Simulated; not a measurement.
# Cu4Ag4S4, r2SCAN: a self-consistent calculation at fixed positions

Program: an electronic-structure code (development build), plane waves with its own PAW datasets. The cell matches entry 9011276 of the Crystallography Open Database, at 1.035 times its volume per atom.

## Input

Lengths are in Å, energies in eV and positions fractional. Keys for the starting density, mixing and convergence are left out.

```yaml
crystal:
  lattice:
    - [4.09311314, 0.0, 0.0]
    - [0.0, 6.66711189, 0.0]
    - [0.0, 0.0, 8.0203576]
  atoms:
    - { symbol: Cu, position: [0.0, 0.5674, 0.7297] }
    - { symbol: Cu, position: [0.0, 0.4326, 0.2297] }
    - { symbol: Cu, position: [0.5, 0.0663, 0.7424] }
    - { symbol: Cu, position: [0.5, 0.9337, 0.2424] }
    - { symbol: Ag, position: [0.0, 0.944, 0.5] }
    - { symbol: Ag, position: [0.0, 0.056, 0.0] }
    - { symbol: Ag, position: [0.5, 0.4402, 0.9728] }
    - { symbol: Ag, position: [0.5, 0.5598, 0.4728] }
    - { symbol: S, position: [0.0, 0.2161, 0.7215] }
    - { symbol: S, position: [0.0, 0.7839, 0.2215] }
    - { symbol: S, position: [0.5, 0.7133, 0.7594] }
    - { symbol: S, position: [0.5, 0.2867, 0.2594] }
kpoints:
  mp_grid: { grid: [5, 3, 3], shift: [0.0, 0.5, 0.0] }
magnetization:
  spin_polarized: false
scf:
  occupations: { method: fermi_dirac }
  lower_state_search: "off"
hamiltonian:
  pseudopotentials: { kind: paw }
  xc: r2scan
basis:
  ecutwfc: 500
```

## Result

- Free energy: -60565.9993 eV per cell, -5047.1666 eV per atom (its zero depends on the PAW datasets)
- Energy extrapolated to zero smearing: -60565.9981 eV per cell
- Valence electrons: 176
- k-points at the start of the run: 12
- Spin: not polarised

Electrons near each atom are the smooth valence density's integral over a sphere (radii in Å: Cu 1.40, Ag 1.40, S 1.32). The spheres may overlap, only waves up to 11 Å⁻¹ are summed, and the values aren't ionic charges.

| Atom | Electrons |
|---|---|
| Cu 1 | 18.66 |
| Cu 2 | 18.66 |
| Cu 3 | 18.64 |
| Cu 4 | 18.64 |
| Ag 5 | 17.98 |
| Ag 6 | 17.98 |
| Ag 7 | 17.98 |
| Ag 8 | 17.98 |
| S 9 | 5.48 |
| S 10 | 5.48 |
| S 11 | 5.47 |
| S 12 | 5.47 |

Long-wave Fourier components of the smooth valence density, as the integral over the cell of the density times exp(-iG·r), in electrons:

| h k l | d, Å | Re | Im |
|---|---|---|---|
| 0 1 0 | 6.667 | 0.21 | 0.00 |
| 0 1 1 | 5.127 | 1.81 | -22.0 |
| 0 1 -1 | 5.127 | -1.81 | -22.0 |
| 0 0 2 | 4.010 | -20.3 | -3.03 |
| 1 1 0 | 3.488 | -1.67 | 0.00 |
| 1 -1 0 | 3.488 | -1.67 | 0.00 |
| 0 1 2 | 3.436 | 1.02 | -4.76 |
| 0 1 -2 | 3.436 | 1.02 | 4.76 |
| 0 2 0 | 3.334 | 69.9 | 0.00 |
| 1 1 1 | 3.199 | -14.8 | -1.03 |
| 1 1 -1 | 3.199 | 14.8 | -1.03 |
| 1 -1 1 | 3.199 | 14.8 | 1.03 |
| 1 -1 -1 | 3.199 | -14.8 | 1.03 |
| 0 2 1 | 3.078 | 45.3 | 4.76 |

This state isn't known to be the ground state.
